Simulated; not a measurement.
# LuRh, LDA: a self-consistent calculation at fixed positions

Program: an electronic-structure code (development build), plane waves with its own PAW datasets. The cell is strained, with displaced atoms. It was generated, and needn't be a real material.

## Input

Lengths are in Å, energies in eV and positions fractional. Keys for the starting density, mixing and convergence are left out.

```yaml
crystal:
  lattice:
    - [3.331016, -0.015177, 0.033575]
    - [-0.015177, 3.353252, -0.028391]
    - [0.033575, -0.028391, 3.378029]
  atoms:
    - { symbol: Lu, position: [0.998831, 0.007177, 0.015758] }
    - { symbol: Rh, position: [0.499799, 0.499797, 0.489017] }
kpoints:
  mp_grid: { grid: [5, 5, 5], shift: [0.5, 0.5, 0.0] }
magnetization:
  spin_polarized: false
scf:
  occupations: { method: fermi_dirac }
  lower_state_search: "off"
hamiltonian:
  pseudopotentials: { kind: paw }
  xc: lda
basis:
  ecutwfc: 420
```

## Result

- Free energy: -20773.4039 eV per cell, -10386.7019 eV per atom (its zero depends on the PAW datasets)
- Energy extrapolated to zero smearing: -20773.3810 eV per cell
- Valence electrons: 42
- k-points at the start of the run: 63
- Spin: not polarised

Electrons near each atom are the smooth valence density's integral over a sphere (radii in Å: Lu 1.40, Rh 1.40). The spheres may overlap, only waves up to 11 Å⁻¹ are summed, and the values aren't ionic charges.

| Atom | Electrons |
|---|---|
| Lu 1 | 23.06 |
| Rh 2 | 16.25 |

Long-wave Fourier components of the smooth valence density, as the integral over the cell of the density times exp(-iG·r), in electrons:

| h k l | d, Å | Re | Im |
|---|---|---|---|
| 0 0 1 | 3.377 | 6.52 | -2.64 |
| 0 1 0 | 3.353 | 6.57 | -0.84 |
| 1 0 0 | 3.330 | 6.57 | 0.12 |
| 0 1 -1 | 2.400 | 23.2 | 0.21 |
| 1 0 1 | 2.395 | 23.2 | -0.75 |
| 1 -1 0 | 2.373 | 23.0 | 0.76 |
| 0 1 1 | 2.360 | 22.7 | -1.50 |
| 1 1 0 | 2.353 | 22.8 | -0.53 |
| 1 0 -1 | 2.348 | 22.7 | 0.97 |
| 1 -1 1 | 1.966 | 5.93 | -1.02 |
| 1 1 1 | 1.932 | 5.78 | -2.09 |
| 1 1 -1 | 1.928 | 5.86 | 1.15 |
| 1 -1 -1 | 1.918 | 5.73 | 2.23 |
| 0 0 2 | 1.689 | 14.9 | -1.33 |

This state isn't known to be the ground state.
